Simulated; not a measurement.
# F3KMn, r2SCAN: a self-consistent calculation at fixed positions

Program: an electronic-structure code (development build), plane waves with its own PAW datasets. The cell matches entry 2102560 of the Crystallography Open Database, at 1.031 times its volume per atom.

## Input

Lengths are in Å, energies in eV and positions fractional. Keys for the starting density, mixing and convergence are left out.

```yaml
crystal:
  lattice:
    - [4.227712, 0.0, 0.0]
    - [0.0, 4.227712, 0.0]
    - [0.0, 0.0, 4.227712]
  atoms:
    - { symbol: F, position: [0.5, 0.0, 0.0] }
    - { symbol: F, position: [0.0, 0.5, 0.0] }
    - { symbol: F, position: [0.0, 0.0, 0.5] }
    - { symbol: K, position: [0.5, 0.5, 0.5] }
    - { symbol: Mn, position: [0.0, 0.0, 0.0] }
kpoints:
  mp_grid: { grid: [4, 4, 4], shift: [0.0, 0.0, 0.0] }
magnetization:
  spin_polarized: false
scf:
  occupations: { method: fermi_dirac, width: 0.1082 }
  lower_state_search: "off"
hamiltonian:
  pseudopotentials: { kind: paw }
  xc: r2scan
basis:
  ecutwfc: 500
```

## Result

- Free energy: -7878.2214 eV per cell, -1575.6443 eV per atom (its zero depends on the PAW datasets)
- Energy extrapolated to zero smearing: -7878.1097 eV per cell
- Valence electrons: 45
- k-points at the start of the run: 10
- Spin: not polarised

Electrons near each atom are the smooth valence density's integral over a sphere (radii in Å: F 0.96, K 1.40, Mn 1.40). The spheres may overlap, only waves up to 11 Å⁻¹ are summed, and the values aren't ionic charges.

| Atom | Electrons |
|---|---|
| F 1 | 6.71 |
| F 2 | 6.71 |
| F 3 | 6.71 |
| K 4 | 7.80 |
| Mn 5 | 14.20 |

Long-wave Fourier components of the smooth valence density, as its integral over the cell times exp(-iG·r), in electrons:

| h k l | d, Å | Re | Im |
|---|---|---|---|
| 0 0 1 | 4.228 | 11.9 | 0.00 |
| 0 1 0 | 4.228 | 11.9 | 0.00 |
| 1 0 0 | 4.228 | 11.9 | 0.00 |
| 0 1 1 | 2.989 | 9.81 | 0.00 |
| 0 1 -1 | 2.989 | 9.81 | 0.00 |
| 1 0 1 | 2.989 | 9.81 | 0.00 |
| 1 0 -1 | 2.989 | 9.81 | 0.00 |
| 1 1 0 | 2.989 | 9.81 | 0.00 |
| 1 -1 0 | 2.989 | 9.81 | 0.00 |
| 1 1 1 | 2.441 | -9.44 | 0.00 |
| 1 1 -1 | 2.441 | -9.44 | 0.00 |
| 1 -1 1 | 2.441 | -9.44 | 0.00 |
| 1 -1 -1 | 2.441 | -9.44 | 0.00 |
| 0 0 2 | 2.114 | 23.9 | 0.00 |

This state isn't known to be the ground state.
